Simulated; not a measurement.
# F12Br2Mg2, a composed functional: a self-consistent calculation at fixed positions

Program: an electronic-structure code (development build), plane waves with its own PAW datasets. The cell is a known structure type with other elements put in, then strained and with its atoms displaced. It was generated, and needn't be a real material.

## Input

Lengths are in Å, energies in eV and positions fractional. Keys for the starting density, mixing and convergence are left out.

```yaml
crystal:
  lattice:
    - [5.400562, -0.000488, -0.009435]
    - [-0.000525, 5.773174, 0.001003]
    - [-1.737206, 0.001631, 8.494232]
  atoms:
    - { symbol: F, position: [0.379693, 0.061399, 0.282715] }
    - { symbol: F, position: [0.626773, 0.554913, 0.717966] }
    - { symbol: F, position: [0.781928, 0.924765, 0.405876] }
    - { symbol: F, position: [0.174481, 0.418507, 0.589586] }
    - { symbol: F, position: [0.726631, 0.460105, 0.378092] }
    - { symbol: F, position: [0.335944, 0.99283, 0.638456] }
    - { symbol: F, position: [0.335282, 0.01128, 0.993271] }
    - { symbol: F, position: [0.711556, 0.479575, 0.00631] }
    - { symbol: F, position: [0.194732, 0.424769, 0.917896] }
    - { symbol: F, position: [0.807437, 0.963617, 0.070901] }
    - { symbol: Br, position: [0.475881, 0.248375, 0.69461] }
    - { symbol: Br, position: [0.54096, 0.737059, 0.304633] }
    - { symbol: Mg, position: [0.280939, 0.233026, 0.076612] }
    - { symbol: Mg, position: [0.72428, 0.760461, 0.8971] }
    - { symbol: F, position: [0.227782, 0.545657, 0.202143] }
    - { symbol: F, position: [0.784589, 0.049614, 0.759862] }
kpoints:
  mp_grid: { grid: [4, 3, 2], shift: [0.0, 0.0, 0.0] }
magnetization:
  spin_polarized: false
scf:
  occupations: { method: fermi_dirac }
  lower_state_search: "off"
hamiltonian:
  pseudopotentials: { kind: paw }
  xc: { exchange: { rpbe: 0.63, slater: 0.37 }, correlation: lyp }
basis:
  ecutwfc: 420
```

## Result

- Free energy: -18917.7679 eV per cell, -1182.3605 eV per atom (its zero depends on the PAW datasets)
- Energy extrapolated to zero smearing: -18917.5762 eV per cell
- Valence electrons: 118
- k-points at the start of the run: 14
- Spin: not polarised

Electrons near each atom are the smooth valence density's integral over a sphere (radii in Å: F 0.96, Br 1.40, Mg 1.40). The spheres may overlap, only waves up to 11 Å⁻¹ are summed, and the values aren't ionic charges.

| Atom | Electrons |
|---|---|
| F 1 | 6.63 |
| F 2 | 6.70 |
| F 3 | 6.63 |
| F 4 | 6.54 |
| F 5 | 6.55 |
| F 6 | 6.72 |
| F 7 | 6.81 |
| F 8 | 6.61 |
| F 9 | 6.63 |
| F 10 | 6.59 |
| Br 11 | 6.79 |
| Br 12 | 6.33 |
| Mg 13 | 11.46 |
| Mg 14 | 9.64 |
| F 15 | 6.59 |
| F 16 | 6.63 |

Long-wave Fourier components of the smooth valence density, as its integral over the cell times exp(-iG·r), in electrons:

| h k l | d, Å | Re | Im |
|---|---|---|---|
| 0 0 1 | 8.491 | 16.4 | 2.26 |
| 0 1 0 | 5.773 | 1.82 | -4.87 |
| 1 0 0 | 5.289 | -19.5 | 2.71 |
| 1 0 -1 | 4.962 | 7.96 | -2.49 |
| 0 1 1 | 4.775 | 3.85 | -3.13 |
| 0 1 -1 | 4.773 | -1.85 | 0.01 |
| 0 0 2 | 4.246 | 1.99 | -0.84 |
| 1 0 1 | 4.130 | -6.08 | -3.14 |
| 1 -1 0 | 3.900 | 18.6 | 1.95 |
| 1 1 0 | 3.900 | -27.9 | 1.20 |
| 1 -1 -1 | 3.764 | 12.6 | -4.94 |
| 1 1 -1 | 3.763 | -10.3 | 0.87 |
| 1 0 -2 | 3.695 | 35.2 | -1.72 |
| 0 1 2 | 3.421 | -14.5 | -5.78 |

This state isn't known to be the ground state.
